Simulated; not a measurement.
# Cs2FeF6Na, LDA: a self-consistent calculation at fixed positions

Program: an electronic-structure code (development build), plane waves with its own PAW datasets. The cell is strained, with displaced atoms. It was generated, and needn't be a real material.

## Input

Lengths are in Å, energies in eV and positions fractional. Keys for the starting density, mixing and convergence are left out.

```yaml
crystal:
  lattice:
    - [-0.012786, 4.347684, 4.336359]
    - [4.386841, -0.031847, 4.35542]
    - [4.353337, 4.333241, 0.001658]
  atoms:
    - { symbol: Cs, position: [0.215159, 0.274304, 0.26119], spin: 0.0 }
    - { symbol: Cs, position: [0.739237, 0.764775, 0.750129], spin: 0.0 }
    - { symbol: Fe, position: [0.026372, 0.010072, 0.962095], spin: 4.0 }
    - { symbol: F, position: [0.781998, 0.208801, 0.231473], spin: 0.0 }
    - { symbol: F, position: [0.236094, 0.777699, 0.22791], spin: 0.0 }
    - { symbol: F, position: [0.239907, 0.787371, 0.7845], spin: 0.0 }
    - { symbol: F, position: [0.761282, 0.189495, 0.798562], spin: 0.0 }
    - { symbol: F, position: [0.197632, 0.201591, 0.785788], spin: 0.0 }
    - { symbol: F, position: [0.777244, 0.762086, 0.249827], spin: 0.0 }
    - { symbol: Na, position: [0.497459, 0.507747, 0.491129], spin: 0.0 }
kpoints:
  mp_grid: { grid: [4, 4, 4], shift: [0.0, 0.0, 0.5] }
magnetization:
  spin_polarized: true
scf:
  occupations: { method: fermi_dirac, width: 0.0717 }
hamiltonian:
  pseudopotentials: { kind: paw }
  xc: lda
basis:
  ecutwfc: 420
```

## Result

- Free energy: -21666.4621 eV per cell, -2166.6462 eV per atom (its zero depends on the PAW datasets)
- Energy extrapolated to zero smearing: -21666.4603 eV per cell
- Valence electrons: 85
- k-points at the start of the run: 32
- Spin: collinear
- Total spin moment of the cell: about 5.0 μB

Electrons near each atom are the smooth valence density's integral over a sphere (radii in Å: Cs 1.40, Fe 1.40, F 0.96, Na 1.40). The spheres may overlap, only waves up to 11 Å⁻¹ are summed, and the values aren't ionic charges. The spin moments are the program's own, from other spheres that don't overlap.

| Atom | Electrons | Spin moment, μB |
|---|---|---|
| Cs 1 | 6.69 | 0.00 |
| Cs 2 | 6.70 | 0.00 |
| Fe 3 | 17.38 | 3.37 |
| F 4 | 6.66 | 0.09 |
| F 5 | 6.67 | 0.09 |
| F 6 | 6.74 | 0.15 |
| F 7 | 6.69 | 0.13 |
| F 8 | 6.89 | 0.20 |
| F 9 | 6.66 | 0.06 |
| Na 10 | 8.28 | 0.00 |

Long-wave Fourier components of the smooth valence density, as the integral over the cell of the density times exp(-iG·r), in electrons:

| h k l | d, Å | Re | Im |
|---|---|---|---|
| 0 1 0 | 5.066 | 14.7 | 0.38 |
| 1 0 0 | 5.037 | 12.5 | -1.90 |
| 1 1 1 | 5.017 | 13.8 | -0.06 |
| 0 0 1 | 5.015 | 11.5 | 2.00 |
| 0 1 1 | 4.376 | 23.8 | 4.66 |
| 1 0 1 | 4.356 | 23.2 | -0.63 |
| 1 1 0 | 4.345 | 23.6 | -4.94 |
| 1 -1 0 | 3.104 | 14.5 | 2.38 |
| 1 2 1 | 3.091 | 15.9 | -1.21 |
| 0 1 -1 | 3.082 | 14.8 | -8.13 |
| 1 0 -1 | 3.076 | 13.4 | -4.38 |
| 1 1 2 | 3.071 | 14.0 | 4.80 |
| 2 1 1 | 3.070 | 14.6 | -4.51 |
| 0 2 1 | 2.648 | 4.12 | 2.25 |

This state isn't known to be the ground state.
